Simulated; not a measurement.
# NaLi5Sn4, PBE: a self-consistent calculation at fixed positions

Program: an electronic-structure code (development build), plane waves with its own PAW datasets. The cell is a slab in vacuum. It was generated, and needn't be a real material.

## Input

Lengths are in Å, energies in eV and positions fractional. Keys for the starting density, mixing and convergence are left out.

```yaml
crystal:
  lattice:
    - [4.71923, 0.0, 0.0]
    - [-2.417792, -4.082595, 0.0]
    - [0.0, 0.0, 20.468902]
  atoms:
    - { symbol: Na, position: [0.882148, 0.165507, 0.490081] }
    - { symbol: Li, position: [0.491465, 0.498126, 0.121421] }
    - { symbol: Li, position: [0.167635, 0.836334, 0.148236] }
    - { symbol: Sn, position: [0.52593, 0.507579, 0.394314] }
    - { symbol: Sn, position: [0.509374, 0.501146, 0.253987] }
    - { symbol: Li, position: [0.167443, 0.834982, 0.017017] }
    - { symbol: Sn, position: [0.826535, 0.168942, 0.069635] }
    - { symbol: Li, position: [0.186761, 0.841547, 0.336347] }
    - { symbol: Sn, position: [0.849217, 0.162593, 0.211084] }
    - { symbol: Li, position: [0.218828, 0.840771, 0.451099] }
kpoints:
  mp_grid: { grid: [5, 5, 1], shift: [0.5, 0.0, 0.0] }
magnetization:
  spin_polarized: false
scf:
  occupations: { method: fermi_dirac }
  lower_state_search: "off"
hamiltonian:
  pseudopotentials: { kind: paw }
  xc: pbe
basis:
  ecutwfc: 420
```

## Result

- Free energy: -26607.4512 eV per cell, -2660.7451 eV per atom (its zero depends on the PAW datasets)
- Energy extrapolated to zero smearing: -26607.3782 eV per cell
- Valence electrons: 80
- k-points at the start of the run: 13
- Spin: not polarised

Electrons near each atom are the smooth valence density's integral over a sphere (radii in Å: Na 1.40, Li 1.40, Sn 1.40). The spheres may overlap, only waves up to 11 Å⁻¹ are summed, and the values aren't ionic charges.

| Atom | Electrons |
|---|---|
| Na 1 | 8.25 |
| Li 2 | 2.72 |
| Li 3 | 2.64 |
| Sn 4 | 12.25 |
| Sn 5 | 12.34 |
| Li 6 | 2.47 |
| Sn 7 | 12.28 |
| Li 8 | 2.57 |
| Sn 9 | 12.33 |
| Li 10 | 2.64 |

Long-wave Fourier components of the smooth valence density, as the integral over the cell of the density times exp(-iG·r), in electrons:

| h k l | d, Å | Re | Im |
|---|---|---|---|
| 0 0 1 | 20.469 | -1.77 | -50.3 |
| 0 0 2 | 10.235 | -1.54 | -3.77 |
| 0 0 3 | 6.823 | -7.79 | -9.64 |
| 0 0 4 | 5.117 | 10.1 | 4.66 |
| 1 -1 0 | 4.111 | 6.59 | 16.6 |
| 0 0 5 | 4.094 | 4.59 | -20.4 |
| 0 1 0 | 4.083 | -4.04 | -16.2 |
| 1 0 0 | 4.061 | -2.96 | 16.6 |
| 1 -1 1 | 4.030 | -2.42 | -5.83 |
| 1 -1 -1 | 4.030 | -18.8 | 12.2 |
| 0 1 1 | 4.004 | 0.33 | 4.02 |
| 0 1 -1 | 4.004 | 17.0 | -11.9 |
| 1 0 1 | 3.983 | 17.1 | 11.6 |
| 1 0 -1 | 3.983 | -1.91 | -3.93 |

This state isn't known to be the ground state.
